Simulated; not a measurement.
# Hg2N6C3P, PBEsol with spin-orbit coupling: a self-consistent calculation at fixed positions

Program: an electronic-structure code (development build), plane waves with its own PAW datasets. The cell is a crystal's, with a point defect. It was generated, and needn't be a real material.

## Input

Lengths are in Å, energies in eV and positions fractional. Keys for the starting density, mixing and convergence are left out.

```yaml
crystal:
  lattice:
    - [3.348318, 1.945342, 5.183562]
    - [-3.228952, 1.974525, 5.096255]
    - [0.084956, -3.631831, 5.033324]
  atoms:
    - { symbol: Hg, position: [0.16073, 0.193271, 0.172585] }
    - { symbol: Hg, position: [0.832599, 0.842493, 0.827877] }
    - { symbol: "N", position: [0.812707, 0.402433, 0.99825] }
    - { symbol: "N", position: [0.021349, 0.827493, 0.409445] }
    - { symbol: "N", position: [0.404656, 0.031673, 0.807977] }
    - { symbol: "N", position: [0.99872, 0.5917, 0.183846] }
    - { symbol: "N", position: [0.579687, 0.175257, 0.016199] }
    - { symbol: "N", position: [0.17585, 0.993134, 0.608223] }
    - { symbol: C, position: [0.304293, 0.995532, 0.703825] }
    - { symbol: C, position: [0.721479, 0.303175, 0.970837] }
    - { symbol: C, position: [0.001643, 0.69224, 0.314192] }
    - { symbol: P, position: [0.472298, 0.471797, 0.450825] }
kpoints:
  mp_grid: { grid: [4, 4, 4], shift: [0.5, 0.5, 0.0] }
magnetization:
  noncollinear: true
  spin_orbit: true
scf:
  occupations: { method: fermi_dirac }
hamiltonian:
  pseudopotentials: { kind: paw_fr }
  xc: pbesol
basis:
  ecutwfc: 420
```

## Result

- Free energy: -31154.8613 eV per cell, -2596.2384 eV per atom (its zero depends on the PAW datasets)
- Energy extrapolated to zero smearing: -31154.7755 eV per cell
- Valence electrons: 87
- k-points at the start of the run: 32
- Spin: spinor wavefunctions, with every site's spin moment under 0.01 μB

Electrons near each atom are the smooth valence density's integral over a sphere (radii in Å: Hg 1.40, N 1.02, C 1.06, P 1.39). The spheres may overlap, only waves up to 11 Å⁻¹ are summed, and the values aren't ionic charges.

| Atom | Electrons |
|---|---|
| Hg 1 | 18.45 |
| Hg 2 | 18.45 |
| N 3 | 5.35 |
| N 4 | 5.00 |
| N 5 | 5.11 |
| N 6 | 5.16 |
| N 7 | 4.94 |
| N 8 | 5.17 |
| C 9 | 5.09 |
| C 10 | 5.13 |
| C 11 | 4.83 |
| P 12 | 3.60 |

Long-wave Fourier components of the smooth valence density, as its integral over the cell times exp(-iG·r), in electrons:

| h k l | d, Å | Re | Im |
|---|---|---|---|
| 1 0 0 | 5.369 | 20.5 | -0.92 |
| 0 1 0 | 5.328 | 18.4 | -3.14 |
| 0 0 1 | 5.186 | 18.5 | -0.22 |
| 1 1 1 | 5.100 | -23.3 | 0.98 |
| 1 1 0 | 4.597 | -15.1 | 2.57 |
| 1 0 1 | 4.575 | -15.3 | 1.74 |
| 0 1 1 | 4.452 | -16.0 | 2.83 |
| 1 -1 0 | 3.288 | 15.7 | -17.2 |
| 0 1 -1 | 3.255 | 15.5 | -23.8 |
| 2 1 1 | 3.230 | -7.00 | 2.60 |
| 1 0 -1 | 3.228 | 16.1 | 19.9 |
| 1 2 1 | 3.169 | -6.57 | 2.41 |
| 1 1 2 | 3.102 | -4.74 | 3.33 |
| 1 -1 1 | 2.800 | 1.58 | 1.79 |

A later search on this cell and these settings reached a lower state, so the state above isn't the ground state.
